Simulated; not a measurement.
# MnCo, PBE: a self-consistent calculation at fixed positions

Program: an electronic-structure code (development build), plane waves with its own PAW datasets. The cell is a known structure type with other elements put in, at an estimated volume, with no exact symmetry. It was generated, and needn't be a real material.

## Input

Lengths are in Å, energies in eV and positions fractional. Keys for the starting density, mixing and convergence are left out.

```yaml
crystal:
  lattice:
    - [2.42070032, 0.0487315, 0.05886466]
    - [-0.07468809, 2.52297146, 0.03602586]
    - [-0.23697701, -0.06610825, 3.63530757]
  atoms:
    - { symbol: Mn, position: [0.981535605, 0.00942537, 0.986685884], spin: 2.93, spin_axis: [0.68775, -0.13932, -0.71245] }
    - { symbol: Co, position: [0.479786544, 0.498326835, 0.494916021], spin: 1.95, spin_axis: [-0.45519, 0.12502, 0.88157] }
kpoints:
  mp_grid: { grid: [7, 7, 5], shift: [0.0, 0.0, 0.0] }
magnetization:
  noncollinear: true
  spin_orbit: false
scf:
  occupations: { method: methfessel_paxton, width: 0.0542 }
hamiltonian:
  pseudopotentials: { kind: paw }
  xc: pbe
basis:
  ecutwfc: 420
```

## Result

The moments were held by a constraint that the input above leaves out: spin_locking {"lock_directions": true}.

- Free energy: -9024.8201 eV per cell, -4512.4101 eV per atom (its zero depends on the PAW datasets)
- Energy extrapolated to zero smearing: -9024.8201 eV per cell
- Valence electrons: 32
- k-points at the start of the run: 123
- Spin: spinor wavefunctions
- Total spin moment of the cell: about (0.7, -0.1, -0.6) μB

Electrons near each atom are the smooth valence density's integral over a sphere (radii in Å: Mn 1.40, Co 1.39). The spheres may overlap, only waves up to 11 Å⁻¹ are summed, and the values aren't ionic charges. The spin moments are the program's own, under a smooth weight round each atom that overlaps its neighbours', so an atom can show some of a neighbour's spin and they needn't add up to the total.

| Atom | Electrons | Spin moment (x, y, z), μB |
|---|---|---|
| Mn 1 | 15.03 | 0.87, -0.18, -0.91 |
| Co 2 | 17.11 | -0.18, 0.05, 0.34 |

Long-wave Fourier components of the smooth valence density, as its integral over the cell times exp(-iG·r), in electrons:

| h k l | d, Å | Re | Im |
|---|---|---|---|
| 0 0 1 | 3.640 | -2.21 | 0.53 |
| 0 1 0 | 2.524 | -2.20 | -0.67 |
| 1 0 0 | 2.420 | -2.15 | -0.37 |
| 0 1 -1 | 2.077 | 17.4 | -1.31 |
| 0 1 1 | 2.072 | 17.5 | 0.60 |
| 1 0 -1 | 2.055 | 17.3 | 1.17 |
| 1 0 1 | 1.978 | 16.5 | 2.94 |
| 0 0 2 | 1.820 | 15.3 | 1.68 |
| 1 -1 0 | 1.755 | 14.6 | 2.09 |
| 1 1 0 | 1.739 | 14.5 | 1.50 |
| 1 -1 -1 | 1.599 | -1.95 | -0.12 |
| 1 1 -1 | 1.588 | -1.90 | -0.95 |
| 1 -1 1 | 1.564 | -2.03 | 0.30 |
| 1 1 1 | 1.550 | -1.87 | -0.48 |
